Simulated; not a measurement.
# ErS2Tl, r2SCAN: a self-consistent calculation at fixed positions

Program: an electronic-structure code (development build), plane waves with its own PAW datasets. The cell is a known structure type with other elements put in, at an estimated volume. It was generated, and needn't be a real material.

## Input

Lengths are in Å, energies in eV and positions fractional. Keys for the starting density, mixing and convergence are left out.

```yaml
crystal:
  lattice:
    - [3.869338, 0.0, 0.0]
    - [-1.934669, 3.350946, 0.0]
    - [0.0, -2.233961, 7.304908]
  atoms:
    - { symbol: Er, position: [0.5, 0.0, 0.5] }
    - { symbol: S, position: [0.2311, 0.4622, 0.6933] }
    - { symbol: S, position: [0.7689, 0.5378, 0.3067] }
    - { symbol: Tl, position: [0.0, 0.0, 0.0] }
kpoints:
  mp_grid: { grid: [5, 6, 3], shift: [0.5, 0.0, 0.0] }
magnetization:
  spin_polarized: false
scf:
  occupations: { method: cold, width: 0.1729 }
  lower_state_search: standard
hamiltonian:
  pseudopotentials: { kind: paw }
  xc: r2scan
basis:
  ecutwfc: 500
```

## Result

- Free energy: -25372.7014 eV per cell, -6343.1754 eV per atom (its zero depends on the PAW datasets)
- Energy extrapolated to zero smearing: -25372.6717 eV per cell
- Valence electrons: 47
- k-points at the start of the run: 46
- Spin: not polarised

Electrons near each atom are the smooth valence density's integral over a sphere (radii in Å: Er 1.40, S 1.32, Tl 1.40). The spheres may overlap, only waves up to 11 Å⁻¹ are summed, and the values aren't ionic charges.

| Atom | Electrons |
|---|---|
| Er 1 | 20.07 |
| S 2 | 5.44 |
| S 3 | 5.44 |
| Tl 4 | 11.17 |

Long-wave Fourier components of the smooth valence density, as its integral over the cell times exp(-iG·r), in electrons:

| h k l | d, Å | Re | Im |
|---|---|---|---|
| 0 0 1 | 7.305 | -12.4 | 0.00 |
| 0 0 2 | 3.652 | 19.1 | 0.00 |
| 0 1 -1 | 3.312 | -6.95 | 0.00 |
| 1 0 0 | 3.312 | -6.96 | 0.00 |
| 1 -1 0 | 3.312 | -6.96 | 0.00 |
| 0 1 0 | 3.204 | 16.7 | 0.00 |
| 1 0 -1 | 3.204 | 16.7 | 0.00 |
| 1 -1 1 | 3.204 | 16.7 | 0.00 |
| 0 1 -2 | 2.859 | 25.0 | 0.00 |
| 1 0 1 | 2.859 | 25.0 | 0.00 |
| 1 -1 -1 | 2.859 | 25.0 | 0.00 |
| 0 1 1 | 2.662 | -4.90 | 0.00 |
| 1 0 -2 | 2.662 | -4.89 | 0.00 |
| 1 -1 2 | 2.662 | -4.89 | 0.00 |

This state isn't known to be the ground state.
